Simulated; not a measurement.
# Y3Rh6Ge6Lu2Ga6, r2SCAN: a self-consistent calculation at fixed positions

Program: an electronic-structure code (development build), plane waves with its own PAW datasets. The cell is a stack of two films. It was generated, and needn't be a real material.

## Input

Lengths are in Å, energies in eV and positions fractional. Keys for the starting density, mixing and convergence are left out.

```yaml
crystal:
  lattice:
    - [4.236326, -0.000737, -0.001386]
    - [0.000737, -4.231816, 0.002364]
    - [-0.00784, -0.013369, 23.91891]
  atoms:
    - { symbol: "Y", position: [0.443279, 0.250129, 0.131368] }
    - { symbol: "Y", position: [0.965821, 0.744461, 0.339133] }
    - { symbol: "Y", position: [0.442248, 0.241403, 0.546135] }
    - { symbol: Rh, position: [0.469239, 0.774285, 0.026937] }
    - { symbol: Rh, position: [0.947551, 0.277004, 0.233759] }
    - { symbol: Rh, position: [0.445662, 0.744959, 0.442065] }
    - { symbol: Rh, position: [0.93641, 0.264843, 0.023043] }
    - { symbol: Rh, position: [0.404864, 0.746323, 0.234485] }
    - { symbol: Rh, position: [0.932777, 0.246927, 0.440516] }
    - { symbol: Ge, position: [0.962476, 0.748695, 0.180234] }
    - { symbol: Ge, position: [0.398784, 0.234746, 0.392146] }
    - { symbol: Ge, position: [0.948683, 0.763971, 0.604293] }
    - { symbol: Ge, position: [0.926589, 0.793402, 0.076533] }
    - { symbol: Ge, position: [0.465415, 0.246347, 0.286661] }
    - { symbol: Ge, position: [0.965286, 0.723957, 0.493929] }
    - { symbol: Lu, position: [0.709991, 0.063434, 0.672977] }
    - { symbol: Lu, position: [0.721259, 0.075723, 0.847616] }
    - { symbol: Ga, position: [0.244717, 0.574112, 0.665342] }
    - { symbol: Ga, position: [0.279163, 0.601634, 0.841876] }
    - { symbol: Ga, position: [0.263581, 0.148637, 0.758727] }
    - { symbol: Ga, position: [0.229936, 0.096037, 0.929374] }
    - { symbol: Ga, position: [0.738428, 0.615048, 0.760059] }
    - { symbol: Ga, position: [0.76792, 0.640778, 0.937835] }
kpoints:
  mp_grid: { grid: [4, 4, 1], shift: [0.0, 0.5, 0.0] }
magnetization:
  spin_polarized: false
scf:
  occupations: { method: fermi_dirac }
  lower_state_search: "off"
hamiltonian:
  pseudopotentials: { kind: paw }
  xc: r2scan
basis:
  ecutwfc: 500
```

## Result

- Free energy: -128129.5733 eV per cell, -5570.8510 eV per atom (its zero depends on the PAW datasets)
- Energy extrapolated to zero smearing: -128129.3884 eV per cell
- Valence electrons: 347
- k-points at the start of the run: 8
- Spin: not polarised

Electrons near each atom are the smooth valence density's integral over a sphere (radii in Å: Y 1.40, Rh 1.40, Ge 1.40, Lu 1.40, Ga 1.40). The spheres may overlap, only waves up to 11 Å⁻¹ are summed, and the values aren't ionic charges.

| Atom | Electrons |
|---|---|
| Y 1 | 8.72 |
| Y 2 | 8.75 |
| Y 3 | 8.74 |
| Rh 4 | 16.33 |
| Rh 5 | 16.50 |
| Rh 6 | 16.51 |
| Rh 7 | 16.27 |
| Rh 8 | 16.52 |
| Rh 9 | 16.53 |
| Ge 10 | 13.46 |
| Ge 11 | 13.51 |
| Ge 12 | 13.55 |
| Ge 13 | 13.47 |
| Ge 14 | 13.36 |
| Ge 15 | 13.34 |
| Lu 16 | 23.17 |
| Lu 17 | 22.99 |
| Ga 18 | 12.41 |
| Ga 19 | 12.05 |
| Ga 20 | 12.02 |
| Ga 21 | 11.98 |
| Ga 22 | 12.06 |
| Ga 23 | 11.99 |

Long-wave Fourier components of the smooth valence density, as its integral over the cell times exp(-iG·r), in electrons:

| h k l | d, Å | Re | Im |
|---|---|---|---|
| 0 0 1 | 23.919 | 4.10 | 2.05 |
| 0 0 2 | 11.959 | -7.71 | 9.41 |
| 0 0 3 | 7.973 | -0.04 | -8.01 |
| 0 0 4 | 5.980 | 16.6 | 27.5 |
| 0 0 5 | 4.784 | 15.7 | -74.2 |
| 1 0 0 | 4.236 | 7.42 | 20.0 |
| 0 1 0 | 4.232 | 20.7 | 9.84 |
| 1 0 -1 | 4.172 | 24.3 | 15.2 |
| 1 0 1 | 4.171 | -18.6 | 4.34 |
| 0 1 1 | 4.168 | 6.49 | 21.7 |
| 0 1 -1 | 4.166 | 6.66 | -11.5 |
| 1 0 -2 | 3.994 | 8.27 | 24.4 |
| 1 0 2 | 3.992 | 27.1 | -21.4 |
| 0 1 2 | 3.991 | 24.1 | 19.0 |

This state isn't known to be the ground state.
